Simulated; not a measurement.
# O6H6Y2, r2SCAN: a self-consistent calculation at fixed positions

Program: an electronic-structure code (development build), plane waves with its own PAW datasets. The cell is strained, with displaced atoms. It was generated, and needn't be a real material.

## Input

Lengths are in Å, energies in eV and positions fractional. Keys for the starting density, mixing and convergence are left out.

```yaml
crystal:
  lattice:
    - [6.243203, -0.225332, -0.068947]
    - [-3.316745, 5.736586, 0.077811]
    - [-0.039027, 0.028326, 3.652032]
  atoms:
    - { symbol: O, position: [0.410613, 0.311459, 0.299621] }
    - { symbol: O, position: [0.102782, 0.412331, 0.73541] }
    - { symbol: O, position: [0.70118, 0.07868, 0.255671] }
    - { symbol: O, position: [0.607427, 0.684667, 0.780512] }
    - { symbol: O, position: [0.907698, 0.610968, 0.268335] }
    - { symbol: O, position: [0.289059, 0.912696, 0.732844] }
    - { symbol: H, position: [0.243677, 0.132671, 0.234331] }
    - { symbol: H, position: [0.125588, 0.268487, 0.749176] }
    - { symbol: H, position: [0.85864, 0.124481, 0.227363] }
    - { symbol: H, position: [0.763339, 0.878905, 0.728633] }
    - { symbol: H, position: [0.893529, 0.742983, 0.240077] }
    - { symbol: H, position: [0.137098, 0.865179, 0.749834] }
    - { symbol: "Y", position: [0.348812, 0.674394, 0.22387] }
    - { symbol: "Y", position: [0.65685, 0.325341, 0.754956] }
kpoints:
  mp_grid: { grid: [4, 3, 5], shift: [0.5, 0.0, 0.5] }
magnetization:
  spin_polarized: false
scf:
  occupations: { method: fermi_dirac }
  lower_state_search: "off"
hamiltonian:
  pseudopotentials: { kind: paw }
  xc: r2scan
basis:
  ecutwfc: 500
```

## Result

- Free energy: -11237.7411 eV per cell, -802.6958 eV per atom (its zero depends on the PAW datasets)
- Energy extrapolated to zero smearing: -11237.7411 eV per cell
- Valence electrons: 64
- k-points at the start of the run: 30
- Spin: not polarised

Electrons near each atom are the smooth valence density's integral over a sphere (radii in Å: O 0.95, H 0.66, Y 1.40). The spheres may overlap, only waves up to 11 Å⁻¹ are summed, and the values aren't ionic charges.

| Atom | Electrons |
|---|---|
| O 1 | 5.77 |
| O 2 | 5.82 |
| O 3 | 5.97 |
| O 4 | 5.73 |
| O 5 | 5.91 |
| O 6 | 6.01 |
| H 7 | 0.76 |
| H 8 | 0.90 |
| H 9 | 1.36 |
| H 10 | 0.72 |
| H 11 | 1.17 |
| H 12 | 1.51 |
| Y 13 | 8.71 |
| Y 14 | 8.72 |

Long-wave Fourier components of the smooth valence density, as its integral over the cell times exp(-iG·r), in electrons:

| h k l | d, Å | Re | Im |
|---|---|---|---|
| 1 -1 0 | 5.618 | -8.36 | -0.74 |
| 0 1 0 | 5.613 | -9.43 | 0.94 |
| 1 0 0 | 5.292 | -10.1 | 0.23 |
| 0 0 1 | 3.651 | -1.05 | 0.21 |
| 1 -2 0 | 3.312 | 0.05 | -0.36 |
| 2 -1 0 | 3.115 | -0.95 | 0.55 |
| 1 1 0 | 3.112 | 1.19 | 1.18 |
| 1 -1 -1 | 3.099 | -2.14 | 2.31 |
| 0 1 1 | 3.081 | 1.45 | 1.66 |
| 0 1 -1 | 3.041 | -1.54 | 3.06 |
| 1 -1 1 | 3.026 | 1.81 | 2.08 |
| 1 0 -1 | 3.021 | -1.51 | 0.64 |
| 1 0 1 | 2.990 | 0.25 | 1.40 |
| 2 -2 0 | 2.809 | -9.45 | -0.80 |

This state isn't known to be the ground state.
